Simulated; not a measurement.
# Se4Nb2CdTlS2, PBE: a self-consistent calculation at fixed positions

Program: an electronic-structure code (development build), plane waves with its own PAW datasets. The cell is a stack of two films. It was generated, and needn't be a real material.

## Input

Lengths are in Å, energies in eV and positions fractional. Keys for the starting density, mixing and convergence are left out.

```yaml
crystal:
  lattice:
    - [3.701462, 0.06718, -0.036304]
    - [0.13149, 7.348447, 0.062009]
    - [-0.079505, 0.069381, 8.123793]
  atoms:
    - { symbol: Se, position: [0.50955, 0.892279, 0.388571] }
    - { symbol: Se, position: [0.073037, 0.870186, 0.127129] }
    - { symbol: Se, position: [0.601325, 0.506446, 0.122678] }
    - { symbol: Se, position: [0.116444, 0.264216, 0.403003] }
    - { symbol: Nb, position: [0.648126, 0.115065, 0.174754] }
    - { symbol: Nb, position: [0.123117, 0.639778, 0.404173] }
    - { symbol: Cd, position: [0.367406, 0.125109, 0.907911] }
    - { symbol: Tl, position: [0.411613, 0.660482, 0.88395] }
    - { symbol: S, position: [0.520884, 0.403034, 0.682132] }
    - { symbol: S, position: [0.959487, 0.859404, 0.791242] }
kpoints:
  mp_grid: { grid: [5, 3, 3], shift: [0.0, 0.0, 0.0] }
magnetization:
  spin_polarized: false
scf:
  occupations: { method: fermi_dirac }
  lower_state_search: "off"
hamiltonian:
  pseudopotentials: { kind: paw }
  xc: pbe
basis:
  ecutwfc: 420
```

## Result

- Free energy: -52480.6311 eV per cell, -5248.0631 eV per atom (its zero depends on the PAW datasets)
- Energy extrapolated to zero smearing: -52480.5361 eV per cell
- Valence electrons: 135
- k-points at the start of the run: 23
- Spin: not polarised

Electrons near each atom are the smooth valence density's integral over a sphere (radii in Å: Se 1.40, Nb 1.40, Cd 1.40, Tl 1.40, S 1.32). The spheres may overlap, only waves up to 11 Å⁻¹ are summed, and the values aren't ionic charges.

| Atom | Electrons |
|---|---|
| Se 1 | 15.30 |
| Se 2 | 15.30 |
| Se 3 | 15.13 |
| Se 4 | 14.92 |
| Nb 5 | 11.55 |
| Nb 6 | 11.08 |
| Cd 7 | 18.91 |
| Tl 8 | 11.67 |
| S 9 | 5.14 |
| S 10 | 5.43 |

Long-wave Fourier components of the smooth valence density, as its integral over the cell times exp(-iG·r), in electrons:

| h k l | d, Å | Re | Im |
|---|---|---|---|
| 0 0 1 | 8.122 | 16.7 | -28.4 |
| 0 1 0 | 7.344 | 12.8 | 4.65 |
| 0 1 1 | 5.495 | 10.4 | -3.40 |
| 0 1 -1 | 5.400 | 3.19 | 5.15 |
| 0 0 2 | 4.061 | 5.99 | 22.3 |
| 1 0 0 | 3.699 | -18.4 | -18.9 |
| 0 2 0 | 3.672 | -1.49 | -6.68 |
| 0 1 2 | 3.580 | 2.32 | 8.52 |
| 0 1 -2 | 3.528 | -3.90 | -13.2 |
| 1 0 -1 | 3.392 | -22.2 | 9.39 |
| 0 2 1 | 3.368 | 25.9 | -22.6 |
| 1 1 0 | 3.353 | -0.21 | -2.59 |
| 1 0 1 | 3.341 | -8.23 | -4.53 |
| 0 2 -1 | 3.324 | 1.78 | -13.5 |

This state isn't known to be the ground state.
